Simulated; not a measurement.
# O2LiFe, HSE06: a self-consistent calculation at fixed positions

Program: an electronic-structure code (development build), plane waves with its own PAW datasets. The cell is a known structure type with other elements put in, at an estimated volume. It was generated, and needn't be a real material.

## Input

Lengths are in Å, energies in eV and positions fractional. Keys for the starting density, mixing and convergence are left out.

```yaml
crystal:
  lattice:
    - [2.855282, 0.0, 0.0]
    - [-1.427641, 2.472747, 0.0]
    - [0.0, -1.648495, 4.734562]
  atoms:
    - { symbol: O, position: [0.2416, 0.4832, 0.7248] }
    - { symbol: O, position: [0.7584, 0.5168, 0.2752] }
    - { symbol: Li, position: [0.0, 0.0, 0.0] }
    - { symbol: Fe, position: [0.5, 0.0, 0.5], spin: 4.0 }
kpoints:
  mp_grid: { grid: [7, 8, 4], shift: [0, 0, 0] }
magnetization:
  spin_polarized: true
scf:
  occupations: { method: fermi_dirac }
hamiltonian:
  pseudopotentials: { kind: paw }
  xc: hse06
basis:
  ecutwfc: 420
```

## Result

- Free energy: -5820.5316 eV per cell, -1455.1329 eV per atom (its zero depends on the PAW datasets)
- Energy extrapolated to zero smearing: -5820.5316 eV per cell
- Valence electrons: 31
- k-points at the start of the run: 114
- Spin: collinear
- Total spin moment of the cell: about 5.0 μB

Electrons near each atom are the smooth valence density's integral over a sphere (radii in Å: O 0.95, Li 1.40, Fe 1.40). The spheres may overlap, only waves up to 11 Å⁻¹ are summed, and the values aren't ionic charges. The spin moments are the program's own, from other spheres that don't overlap.

| Atom | Electrons | Spin moment, μB |
|---|---|---|
| O 1 | 5.85 | 0.33 |
| O 2 | 5.85 | 0.33 |
| Li 3 | 3.45 | 0.01 |
| Fe 4 | 16.35 | 3.98 |

Long-wave Fourier components of the smooth valence density, as its integral over the cell times exp(-iG·r), in electrons:

| h k l | d, Å | Re | Im |
|---|---|---|---|
| 0 0 1 | 4.735 | -12.8 | 0.00 |
| 0 1 -1 | 2.436 | -7.71 | 0.00 |
| 1 0 0 | 2.436 | -7.71 | 0.00 |
| 1 -1 0 | 2.436 | -7.71 | 0.00 |
| 0 0 2 | 2.367 | 4.15 | 0.00 |
| 0 1 0 | 2.335 | 3.77 | 0.00 |
| 1 0 -1 | 2.335 | 3.77 | 0.00 |
| 1 -1 1 | 2.335 | 3.77 | 0.00 |
| 0 1 -2 | 2.029 | 16.1 | 0.00 |
| 1 0 1 | 2.029 | 16.1 | 0.00 |
| 1 -1 -1 | 2.029 | 16.1 | 0.00 |
| 0 1 1 | 1.865 | -4.91 | 0.00 |
| 1 0 -2 | 1.865 | -4.91 | 0.00 |
| 1 -1 2 | 1.865 | -4.91 | 0.00 |

This state isn't known to be the ground state. A hybrid can settle in a wrong state on a partly filled d or f shell, so these values are doubtful.
